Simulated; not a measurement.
# Te, PBE: a self-consistent calculation at fixed positions

Program: an electronic-structure code (development build), plane waves with its own PAW datasets. The system is an isolated atom, molecule or cluster in a periodic box.

## Input

Lengths are in Å, energies in eV and positions fractional. Keys for the starting density, mixing and convergence are left out.

```yaml
crystal:
  lattice:
    - [7.48192, 0.0, 0.0]
    - [0.0, 8.054814, 0.0]
    - [0.0, 0.0, 5.289955]
  atoms:
    - { symbol: Te, position: [0.470508, 0.049385, 0.839989] }
kpoints:
  mp_grid: { grid: [1, 1, 1], shift: [0.0, 0.0, 0.0] }
magnetization:
  spin_polarized: false
scf:
  occupations: { method: fermi_dirac }
  lower_state_search: "off"
hamiltonian:
  pseudopotentials: { kind: paw }
  xc: pbe
basis:
  ecutwfc: 420
```

## Result

- Free energy: -6977.0073 eV per cell, -6977.0073 eV per atom (its zero depends on the PAW datasets)
- Energy extrapolated to zero smearing: -6976.8224 eV per cell
- Valence electrons: 16
- k-points at the start of the run: 1
- Spin: not polarised

Electrons near each atom are the smooth valence density's integral over a sphere (radii in Å: Te 1.40). The spheres may overlap, only waves up to 11 Å⁻¹ are summed, and the values aren't ionic charges.

| Atom | Electrons |
|---|---|
| Te 1 | 13.83 |

Long-wave Fourier components of the smooth valence density, as its integral over the cell times exp(-iG·r), in electrons:

| h k l | d, Å | Re | Im |
|---|---|---|---|
| 0 1 0 | 8.055 | 13.9 | -4.45 |
| 1 0 0 | 7.482 | -14.1 | -2.65 |
| 1 1 0 | 5.482 | -13.1 | 1.64 |
| 1 -1 0 | 5.482 | -11.6 | -6.27 |
| 0 0 1 | 5.290 | 7.06 | 11.1 |
| 0 1 1 | 4.422 | 9.35 | 7.80 |
| 0 1 -1 | 4.422 | 3.07 | -11.8 |
| 1 0 1 | 4.319 | -4.46 | -11.2 |
| 1 0 -1 | 4.319 | -8.21 | 8.80 |
| 0 2 0 | 4.027 | 9.30 | -6.64 |
| 1 1 1 | 3.807 | -7.12 | -8.62 |
| 1 1 -1 | 3.807 | -4.77 | 10.1 |
| 1 -1 1 | 3.807 | -0.78 | -11.2 |
| 1 -1 -1 | 3.807 | -9.76 | 5.45 |

This state isn't known to be the ground state.
